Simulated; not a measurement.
# AuCrS2, PBE with spin-orbit coupling: a self-consistent calculation at fixed positions

Program: an electronic-structure code (development build), plane waves with its own PAW datasets. The cell is strained, with displaced atoms. It was generated, and needn't be a real material.

## Input

Lengths are in Å, energies in eV and positions fractional. Keys for the starting density, mixing and convergence are left out.

```yaml
crystal:
  lattice:
    - [1.74666, 3.040146, -0.007203]
    - [-1.770398, 3.053851, 0.003688]
    - [-1.78486, 1.018345, 7.239685]
  atoms:
    - { symbol: Au, position: [0.825599, 0.322865, 0.511188] }
    - { symbol: Cr, position: [0.299615, 0.376508, 0.986597], spin: 3, spin_axis: [0.49816, 0.86708, -0.00205] }
    - { symbol: S, position: [0.930189, 0.110633, 0.830636] }
    - { symbol: S, position: [0.727983, 0.573418, 0.141936] }
kpoints:
  mp_grid: { grid: [6, 6, 3], shift: [0.0, 0.5, 0.5] }
magnetization:
  noncollinear: true
  spin_orbit: true
scf:
  occupations: { method: fermi_dirac }
hamiltonian:
  pseudopotentials: { kind: paw_fr }
  xc: pbe
basis:
  ecutwfc: 420
```

## Result

- Free energy: -18370.2020 eV per cell, -4592.5505 eV per atom (its zero depends on the PAW datasets)
- Energy extrapolated to zero smearing: -18370.1975 eV per cell
- Valence electrons: 45
- k-points at the start of the run: 108
- Spin: spinor wavefunctions
- Total spin moment of the cell: about (1.5, 2.6, 0.0) μB

Electrons near each atom are the smooth valence density's integral over a sphere (radii in Å: Au 1.40, Cr 1.40, S 1.32). The spheres may overlap, only waves up to 11 Å⁻¹ are summed, and the values aren't ionic charges. The spin moments are the program's own, under a smooth weight round each atom that overlaps its neighbours', so an atom can show some of a neighbour's spin and they needn't add up to the total.

| Atom | Electrons | Spin moment (x, y, z), μB |
|---|---|---|
| Au 1 | 17.70 | 0.02, 0.03, 0.00 |
| Cr 2 | 13.83 | 1.24, 2.16, -0.01 |
| S 3 | 5.63 | 0.05, 0.08, 0.00 |
| S 4 | 5.49 | 0.05, 0.09, 0.00 |

Long-wave Fourier components of the smooth valence density, as its integral over the cell times exp(-iG·r), in electrons:

| h k l | d, Å | Re | Im |
|---|---|---|---|
| 0 0 1 | 7.235 | 1.29 | 2.79 |
| 0 0 2 | 3.617 | 21.1 | -0.62 |
| 0 1 1 | 3.029 | 1.65 | 6.55 |
| 1 1 0 | 3.018 | 4.47 | -4.16 |
| 1 0 0 | 3.004 | 4.48 | 5.14 |
| 0 1 0 | 2.938 | -12.0 | -17.2 |
| 1 1 1 | 2.933 | -11.6 | 18.4 |
| 1 0 -1 | 2.928 | -8.15 | -19.2 |
| 0 1 2 | 2.668 | -9.38 | -11.9 |
| 1 1 -1 | 2.658 | -8.33 | 12.1 |
| 1 0 1 | 2.643 | -5.75 | -13.6 |
| 1 0 -2 | 2.495 | -2.47 | -0.44 |
| 0 1 -1 | 2.493 | -4.60 | 1.31 |
| 1 1 2 | 2.493 | -2.29 | 0.67 |

This state isn't known to be the ground state.
